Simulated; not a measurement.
# Er2B6Mo2, RPBE +U: a self-consistent calculation at fixed positions

Program: an electronic-structure code (development build), plane waves with its own PAW datasets. The cell is disordered. It was generated, and needn't be a real material.

## Input

Lengths are in Å, energies in eV and positions fractional. Keys for the starting density, mixing and convergence are left out.

```yaml
crystal:
  lattice:
    - [5.535032, -0.693734, -3.103459]
    - [0.705747, 4.766253, -0.309114]
    - [0.771459, -0.222537, 4.335749]
  atoms:
    - { symbol: Er, position: [0.518822, 0.030943, 0.685719] }
    - { symbol: Er, position: [0.84534, 0.555905, 0.980707] }
    - { symbol: B, position: [0.502626, 0.801011, 0.155053] }
    - { symbol: B, position: [0.12059, 0.956931, 0.562124] }
    - { symbol: Mo, position: [0.242432, 0.502976, 0.797382] }
    - { symbol: Mo, position: [0.161772, 0.989268, 0.084668] }
    - { symbol: B, position: [0.532096, 0.551264, 0.457544] }
    - { symbol: B, position: [0.885879, 0.127358, 0.656991] }
    - { symbol: B, position: [0.464119, 0.244023, 0.179726] }
    - { symbol: B, position: [0.791426, 0.133347, 0.219783] }
kpoints:
  mp_grid: { grid: [3, 4, 4], shift: [0.5, 0.5, 0.0] }
magnetization:
  spin_polarized: true
scf:
  occupations: { method: fermi_dirac }
hamiltonian:
  pseudopotentials: { kind: paw }
  xc: rpbe
  hubbard:
    projectors: all-electron-ortho-atomic
    sites: [{ species: Er, l: f, u_eff: 3.57 }]
basis:
  ecutwfc: 420
```

## Result

- Free energy: -35060.5793 eV per cell, -3506.0579 eV per atom (its zero depends on the PAW datasets)
- Energy extrapolated to zero smearing: -35060.4872 eV per cell
- Valence electrons: 90
- k-points at the start of the run: 24
- Spin: collinear
- Total spin moment of the cell: about 5.9 μB

Electrons near each atom are the smooth valence density's integral over a sphere (radii in Å: Er 1.40, B 1.15, Mo 1.40). The spheres may overlap, only waves up to 11 Å⁻¹ are summed, and the values aren't ionic charges. The spin moments are the program's own, from other spheres that don't overlap.

| Atom | Electrons | Spin moment, μB |
|---|---|---|
| Er 1 | 20.41 | 2.96 |
| Er 2 | 20.06 | 2.91 |
| B 3 | 2.93 | 0.00 |
| B 4 | 2.93 | 0.00 |
| Mo 5 | 12.63 | 0.00 |
| Mo 6 | 13.02 | -0.01 |
| B 7 | 2.80 | 0.00 |
| B 8 | 2.96 | 0.00 |
| B 9 | 3.03 | 0.00 |
| B 10 | 2.71 | -0.01 |

Long-wave Fourier components of the smooth valence density, as its integral over the cell times exp(-iG·r), in electrons:

| h k l | d, Å | Re | Im |
|---|---|---|---|
| 1 0 0 | 6.044 | -4.60 | -1.43 |
| 0 1 0 | 4.808 | 4.70 | 1.60 |
| 0 0 1 | 4.165 | 19.5 | 19.0 |
| 1 0 -1 | 4.091 | 16.1 | 14.7 |
| 1 1 0 | 3.808 | -18.1 | -3.89 |
| 1 -1 0 | 3.720 | -15.0 | -14.1 |
| 0 1 -1 | 3.272 | -17.2 | 6.37 |
| 1 1 -1 | 3.264 | 7.58 | 4.03 |
| 0 1 1 | 3.037 | -13.1 | 6.68 |
| 2 0 0 | 3.022 | 0.61 | 3.11 |
| 1 0 1 | 3.011 | 17.6 | -6.88 |
| 1 -1 -1 | 2.986 | 10.6 | -1.23 |
| 2 0 -1 | 2.929 | -15.0 | 4.16 |
| 1 -1 1 | 2.602 | -3.83 | -28.3 |

This state isn't known to be the ground state. An open f shell has many self-consistent states, and a run often ends in a higher one.
